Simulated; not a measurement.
# PtLu, PBEsol: a self-consistent calculation at fixed positions

Program: an electronic-structure code (development build), plane waves with its own PAW datasets. The cell is a known structure type with other elements put in, then strained and with its atoms displaced. It was generated, and needn't be a real material.

## Input

Lengths are in Å, energies in eV and positions fractional. Keys for the starting density, mixing and convergence are left out.

```yaml
crystal:
  lattice:
    - [3.30488, 0.0168, -0.007242]
    - [0.0168, 3.416669, 0.028596]
    - [-0.007242, 0.028596, 3.372569]
  atoms:
    - { symbol: Pt, position: [0.484984, 0.498519, 0.526412] }
    - { symbol: Lu, position: [0.998384, 0.026494, 0.010176] }
kpoints:
  mp_grid: { grid: [5, 5, 5], shift: [0.0, 0.0, 0.5] }
magnetization:
  spin_polarized: false
scf:
  occupations: { method: fermi_dirac }
  lower_state_search: "off"
hamiltonian:
  pseudopotentials: { kind: paw }
  xc: pbesol
basis:
  ecutwfc: 420
```

## Result

- Free energy: -26997.6530 eV per cell, -13498.8265 eV per atom (its zero depends on the PAW datasets)
- Energy extrapolated to zero smearing: -26997.6301 eV per cell
- Valence electrons: 43
- k-points at the start of the run: 63
- Spin: not polarised

Electrons near each atom are the smooth valence density's integral over a sphere (radii in Å: Pt 1.40, Lu 1.40). The spheres may overlap, only waves up to 11 Å⁻¹ are summed, and the values aren't ionic charges.

| Atom | Electrons |
|---|---|
| Pt 1 | 17.07 |
| Lu 2 | 23.05 |

Long-wave Fourier components of the smooth valence density, as its integral over the cell times exp(-iG·r), in electrons:

| h k l | d, Å | Re | Im |
|---|---|---|---|
| 0 1 0 | 3.416 | 6.04 | -3.19 |
| 0 0 1 | 3.372 | 6.43 | 0.83 |
| 1 0 0 | 3.305 | 6.32 | -0.94 |
| 0 1 1 | 2.420 | 22.9 | -4.72 |
| 1 1 0 | 2.387 | 22.8 | -1.41 |
| 0 1 -1 | 2.380 | 22.8 | -0.04 |
| 1 0 -1 | 2.366 | 22.5 | 3.21 |
| 1 -1 0 | 2.363 | 22.6 | 3.26 |
| 1 0 1 | 2.355 | 22.7 | -1.37 |
| 1 1 1 | 1.956 | 5.97 | -2.31 |
| 1 -1 -1 | 1.949 | 6.09 | 1.43 |
| 1 1 -1 | 1.941 | 6.41 | -2.70 |
| 1 -1 1 | 1.922 | 6.16 | 1.82 |
| 0 2 0 | 1.708 | 14.4 | -3.29 |

This state isn't known to be the ground state.
